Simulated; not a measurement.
# Ni2AlNb, a composed functional: a self-consistent calculation at fixed positions

Program: an electronic-structure code (development build), plane waves with its own PAW datasets. The cell is a known structure type with other elements put in, at an estimated volume. It was generated, and needn't be a real material.

## Input

Lengths are in Å, energies in eV and positions fractional. Keys for the starting density, mixing and convergence are left out.

```yaml
crystal:
  lattice:
    - [0.0, 2.94620559, 2.94620559]
    - [2.94620559, 0.0, 2.94620559]
    - [2.94620559, 2.94620559, 0.0]
  atoms:
    - { symbol: Ni, position: [0.25, 0.25, 0.25] }
    - { symbol: Ni, position: [0.75, 0.75, 0.75] }
    - { symbol: Al, position: [0.0, 0.0, 0.0] }
    - { symbol: Nb, position: [0.5, 0.5, 0.5] }
kpoints:
  mp_grid: { grid: [5, 5, 5], shift: [0.0, 0.0, 0.0] }
magnetization:
  spin_polarized: false
scf:
  occupations: { method: gaussian, width: 0.0246 }
  lower_state_search: "off"
hamiltonian:
  pseudopotentials: { kind: paw }
  xc: { exchange: rpbe, correlation: pbe }
basis:
  ecutwfc: 420
```

## Result

- Free energy: -16790.7106 eV per cell, -4197.6776 eV per atom (its zero depends on the PAW datasets)
- Energy extrapolated to zero smearing: -16790.7098 eV per cell
- Valence electrons: 52
- k-points at the start of the run: 10
- Spin: not polarised

Electrons near each atom are the smooth valence density's integral over a sphere (radii in Å: Ni 1.38, Al 1.40, Nb 1.40). The spheres may overlap, only waves up to 11 Å⁻¹ are summed, and the values aren't ionic charges.

| Atom | Electrons |
|---|---|
| Ni 1 | 18.10 |
| Ni 2 | 18.10 |
| Al 3 | 2.68 |
| Nb 4 | 11.71 |

Long-wave Fourier components of the smooth valence density, as its integral over the cell times exp(-iG·r), in electrons:

| h k l | d, Å | Re | Im |
|---|---|---|---|
| 0 0 1 | 3.402 | -6.86 | 0.00 |
| 0 1 0 | 3.402 | -6.86 | 0.00 |
| 1 0 0 | 3.402 | -6.86 | 0.00 |
| 1 1 1 | 3.402 | -6.86 | 0.00 |
| 0 1 1 | 2.946 | -19.9 | 0.00 |
| 1 0 1 | 2.946 | -19.9 | 0.00 |
| 1 1 0 | 2.946 | -19.9 | 0.00 |
| 0 1 -1 | 2.083 | 25.5 | 0.00 |
| 1 0 -1 | 2.083 | 25.5 | 0.00 |
| 1 1 2 | 2.083 | 25.5 | 0.00 |
| 1 2 1 | 2.083 | 25.5 | 0.00 |
| 1 -1 0 | 2.083 | 25.5 | 0.00 |
| 2 1 1 | 2.083 | 25.5 | 0.00 |
| 0 1 2 | 1.777 | -3.04 | 0.00 |

This state isn't known to be the ground state.
